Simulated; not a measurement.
# Te4Au2I2, r2SCAN with spin-orbit coupling: a self-consistent calculation at fixed positions

Program: an electronic-structure code (development build), plane waves with its own PAW datasets. The cell is strained, with displaced atoms. It was generated, and needn't be a real material.

## Input

Lengths are in Å, energies in eV and positions fractional. Keys for the starting density, mixing and convergence are left out.

```yaml
crystal:
  lattice:
    - [4.002043, -0.081668, 0.030147]
    - [-0.25328, 12.524904, 0.134481]
    - [0.035239, 0.050685, 4.776578]
  atoms:
    - { symbol: Te, position: [0.450186, 0.079466, 0.225124] }
    - { symbol: Te, position: [0.574965, 0.406756, 0.20476] }
    - { symbol: Te, position: [0.545976, 0.910738, 0.790148] }
    - { symbol: Te, position: [0.467719, 0.587283, 0.818685] }
    - { symbol: Au, position: [0.0563, 0.002027, 0.520638] }
    - { symbol: Au, position: [0.99651, 0.505696, 0.509987] }
    - { symbol: I, position: [0.034461, 0.246651, 0.735716] }
    - { symbol: I, position: [0.01174, 0.768175, 0.307022] }
kpoints:
  mp_grid: { grid: [5, 2, 4], shift: [0.0, 0.5, 0.5] }
magnetization:
  noncollinear: true
  spin_orbit: true
scf:
  occupations: { method: fermi_dirac }
hamiltonian:
  pseudopotentials: { kind: paw_fr }
  xc: r2scan
basis:
  ecutwfc: 500
```

## Result

- Free energy: -69242.0127 eV per cell, -8655.2516 eV per atom (its zero depends on the PAW datasets)
- Energy extrapolated to zero smearing: -69241.9746 eV per cell
- Valence electrons: 136
- k-points at the start of the run: 20
- Spin: spinor wavefunctions, with every site's spin moment under 0.01 μB

Electrons near each atom are the smooth valence density's integral over a sphere (radii in Å: Te 1.40, Au 1.40, I 1.40). The spheres may overlap, only waves up to 11 Å⁻¹ are summed, and the values aren't ionic charges.

| Atom | Electrons |
|---|---|
| Te 1 | 14.24 |
| Te 2 | 14.00 |
| Te 3 | 14.06 |
| Te 4 | 14.02 |
| Au 5 | 18.21 |
| Au 6 | 17.93 |
| I 7 | 15.06 |
| I 8 | 15.08 |

Long-wave Fourier components of the smooth valence density, as its integral over the cell times exp(-iG·r), in electrons:

| h k l | d, Å | Re | Im |
|---|---|---|---|
| 0 1 0 | 12.515 | 2.80 | 0.65 |
| 0 2 0 | 6.258 | 29.3 | 2.35 |
| 0 0 1 | 4.775 | -22.9 | 2.86 |
| 0 1 1 | 4.494 | -2.17 | -2.71 |
| 0 1 -1 | 4.429 | -4.57 | -1.85 |
| 0 3 0 | 4.172 | -2.44 | 1.82 |
| 1 0 0 | 3.999 | 8.93 | -5.59 |
| 1 -1 0 | 3.855 | 1.15 | -7.64 |
| 0 2 1 | 3.837 | -13.9 | 1.05 |
| 1 1 0 | 3.765 | -1.16 | -8.14 |
| 0 2 -1 | 3.757 | -19.8 | -0.63 |
| 1 -2 0 | 3.434 | -3.22 | -1.29 |
| 1 2 0 | 3.309 | -25.3 | 0.12 |
| 0 3 1 | 3.176 | -55.1 | 4.66 |

This state isn't known to be the ground state.
